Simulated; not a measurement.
# Rb4Mo2O8, PBE: a self-consistent calculation at fixed positions

Program: an electronic-structure code (development build), plane waves with its own PAW datasets. The cell is a known structure type with other elements put in, then strained and with its atoms displaced. It was generated, and needn't be a real material.

## Input

Lengths are in Å, energies in eV and positions fractional. Keys for the starting density, mixing and convergence are left out.

```yaml
crystal:
  lattice:
    - [5.839798, 3.46763, -0.053975]
    - [5.855789, -3.493955, 0.093242]
    - [0.1332, 0.184006, -8.728127]
  atoms:
    - { symbol: Rb, position: [0.001933, 0.974398, 0.994267] }
    - { symbol: Rb, position: [0.06437, 0.944115, 0.512017] }
    - { symbol: Rb, position: [0.351314, 0.324148, 0.815213] }
    - { symbol: Rb, position: [0.676348, 0.66763, 0.1751] }
    - { symbol: Mo, position: [0.690359, 0.640382, 0.687551] }
    - { symbol: Mo, position: [0.344658, 0.3302, 0.298913] }
    - { symbol: O, position: [0.620663, 0.784655, 0.492903] }
    - { symbol: O, position: [0.274865, 0.346474, 0.498821] }
    - { symbol: O, position: [0.77685, 0.327305, 0.717178] }
    - { symbol: O, position: [0.659855, 0.200896, 0.278405] }
    - { symbol: O, position: [0.869227, 0.713304, 0.773535] }
    - { symbol: O, position: [0.261525, 0.107941, 0.226653] }
    - { symbol: O, position: [0.410366, 0.769735, 0.803] }
    - { symbol: O, position: [0.217756, 0.621015, 0.200339] }
kpoints:
  mp_grid: { grid: [3, 3, 2], shift: [0.0, 0.5, 0.0] }
magnetization:
  spin_polarized: false
scf:
  occupations: { method: fermi_dirac }
  lower_state_search: "off"
hamiltonian:
  pseudopotentials: { kind: paw }
  xc: pbe
basis:
  ecutwfc: 420
```

## Result

- Free energy: -27527.8532 eV per cell, -1966.2752 eV per atom (its zero depends on the PAW datasets)
- Energy extrapolated to zero smearing: -27527.8532 eV per cell
- Valence electrons: 112
- k-points at the start of the run: 10
- Spin: not polarised

Electrons near each atom are the smooth valence density's integral over a sphere (radii in Å: Rb 1.40, Mo 1.40, O 0.95). The spheres may overlap, only waves up to 11 Å⁻¹ are summed, and the values aren't ionic charges.

| Atom | Electrons |
|---|---|
| Rb 1 | 7.44 |
| Rb 2 | 7.43 |
| Rb 3 | 7.44 |
| Rb 4 | 7.44 |
| Mo 5 | 13.58 |
| Mo 6 | 13.33 |
| O 7 | 5.54 |
| O 8 | 5.65 |
| O 9 | 5.56 |
| O 10 | 5.56 |
| O 11 | 5.76 |
| O 12 | 5.53 |
| O 13 | 5.57 |
| O 14 | 5.54 |

Long-wave Fourier components of the smooth valence density, as its integral over the cell times exp(-iG·r), in electrons:

| h k l | d, Å | Re | Im |
|---|---|---|---|
| 0 0 1 | 8.723 | -10.6 | 0.25 |
| 0 1 0 | 5.992 | -9.04 | 4.22 |
| 1 0 0 | 5.965 | -11.8 | -2.53 |
| 1 1 0 | 5.847 | -7.75 | 1.16 |
| 1 0 1 | 5.024 | -14.5 | 3.10 |
| 0 1 -1 | 5.010 | 20.3 | 8.95 |
| 1 1 1 | 4.884 | 25.5 | 1.24 |
| 0 1 1 | 4.871 | -13.4 | -2.64 |
| 1 1 -1 | 4.830 | -9.31 | 0.03 |
| 1 0 -1 | 4.830 | 25.3 | -5.80 |
| 0 0 2 | 4.361 | -29.1 | -1.78 |
| 1 0 2 | 3.594 | 29.1 | -9.39 |
| 0 1 -2 | 3.578 | 6.59 | 1.48 |
| 1 1 2 | 3.516 | -6.77 | -0.42 |

This state isn't known to be the ground state.
